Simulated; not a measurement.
# C2Cl6F6Pb2, PBE: a self-consistent calculation at fixed positions

Program: an electronic-structure code (development build), plane waves with its own PAW datasets. The cell is a crystal's, with a point defect. It was generated, and needn't be a real material.

## Input

Lengths are in Å, energies in eV and positions fractional. Keys for the starting density, mixing and convergence are left out.

```yaml
crystal:
  lattice:
    - [6.118116, 5.229998, 0.198051]
    - [6.093465, -5.199407, 0.087586]
    - [0.157323, -0.072451, -6.467736]
  atoms:
    - { symbol: C, position: [0.354486, 0.354259, 0.242548] }
    - { symbol: C, position: [0.645035, 0.645355, 0.755914] }
    - { symbol: Cl, position: [0.301919, 0.950067, 0.192422] }
    - { symbol: Cl, position: [0.048841, 0.703081, 0.806975] }
    - { symbol: Cl, position: [0.703775, 0.048498, 0.809507] }
    - { symbol: F, position: [0.949081, 0.300469, 0.192575] }
    - { symbol: F, position: [0.371708, 0.370783, 0.026057] }
    - { symbol: F, position: [0.632876, 0.63107, 0.972939] }
    - { symbol: Cl, position: [0.17165, 0.172515, 0.639638] }
    - { symbol: Cl, position: [0.828499, 0.827651, 0.358575] }
    - { symbol: Pb, position: [0.191172, 0.193577, 0.320627] }
    - { symbol: Pb, position: [0.80743, 0.803876, 0.684112] }
    - { symbol: F, position: [0.519924, 0.292024, 0.31594] }
    - { symbol: F, position: [0.707611, 0.480239, 0.68272] }
    - { symbol: Cl, position: [0.481775, 0.70614, 0.683281] }
    - { symbol: F, position: [0.288797, 0.515073, 0.315106] }
kpoints:
  mp_grid: { grid: [3, 3, 3], shift: [0.0, 0.0, 0.5] }
magnetization:
  spin_polarized: true
scf:
  occupations: { method: fermi_dirac }
hamiltonian:
  pseudopotentials: { kind: paw }
  xc: pbe
total_charge: -1
basis:
  ecutwfc: 420
```

## Result

- Free energy: -35629.5073 eV per cell, -2226.8442 eV per atom (its zero depends on the PAW datasets)
- Energy extrapolated to zero smearing: -35629.4275 eV per cell
- Valence electrons: 121
- k-points at the start of the run: 14
- Spin: collinear, with every site's spin moment under 0.01 μB

Electrons near each atom are the smooth valence density's integral over a sphere (radii in Å: C 1.06, Cl 1.28, F 0.96, Pb 1.40). The spheres may overlap, only waves up to 11 Å⁻¹ are summed, and the values aren't ionic charges.

| Atom | Electrons |
|---|---|
| C 1 | 4.93 |
| C 2 | 5.44 |
| Cl 3 | 6.39 |
| Cl 4 | 6.44 |
| Cl 5 | 6.37 |
| F 6 | 6.64 |
| F 7 | 6.78 |
| F 8 | 6.80 |
| Cl 9 | 6.50 |
| Cl 10 | 6.44 |
| Pb 11 | 12.82 |
| Pb 12 | 13.04 |
| F 13 | 6.77 |
| F 14 | 6.78 |
| Cl 15 | 7.05 |
| F 16 | 6.78 |

Long-wave Fourier components of the smooth valence density, as its integral over the cell times exp(-iG·r), in electrons:

| h k l | d, Å | Re | Im |
|---|---|---|---|
| 1 0 0 | 7.951 | -6.20 | 0.63 |
| 0 1 0 | 7.911 | -7.94 | -1.10 |
| 0 0 1 | 6.468 | -5.59 | -1.32 |
| 1 1 0 | 6.107 | -17.2 | -0.44 |
| 1 -1 0 | 5.214 | 41.9 | -0.36 |
| 1 0 -1 | 5.057 | 27.1 | 0.54 |
| 0 1 1 | 5.050 | -40.1 | 0.84 |
| 1 0 1 | 4.979 | -39.6 | 0.39 |
| 0 1 -1 | 4.966 | 27.6 | -0.02 |
| 1 1 1 | 4.443 | 7.52 | -0.84 |
| 1 1 -1 | 4.439 | 3.64 | -0.22 |
| 1 -1 -1 | 4.103 | -10.1 | -0.29 |
| 1 -1 1 | 4.017 | -4.86 | 2.32 |
| 2 0 0 | 3.975 | -20.6 | 0.33 |

This state isn't known to be the ground state.
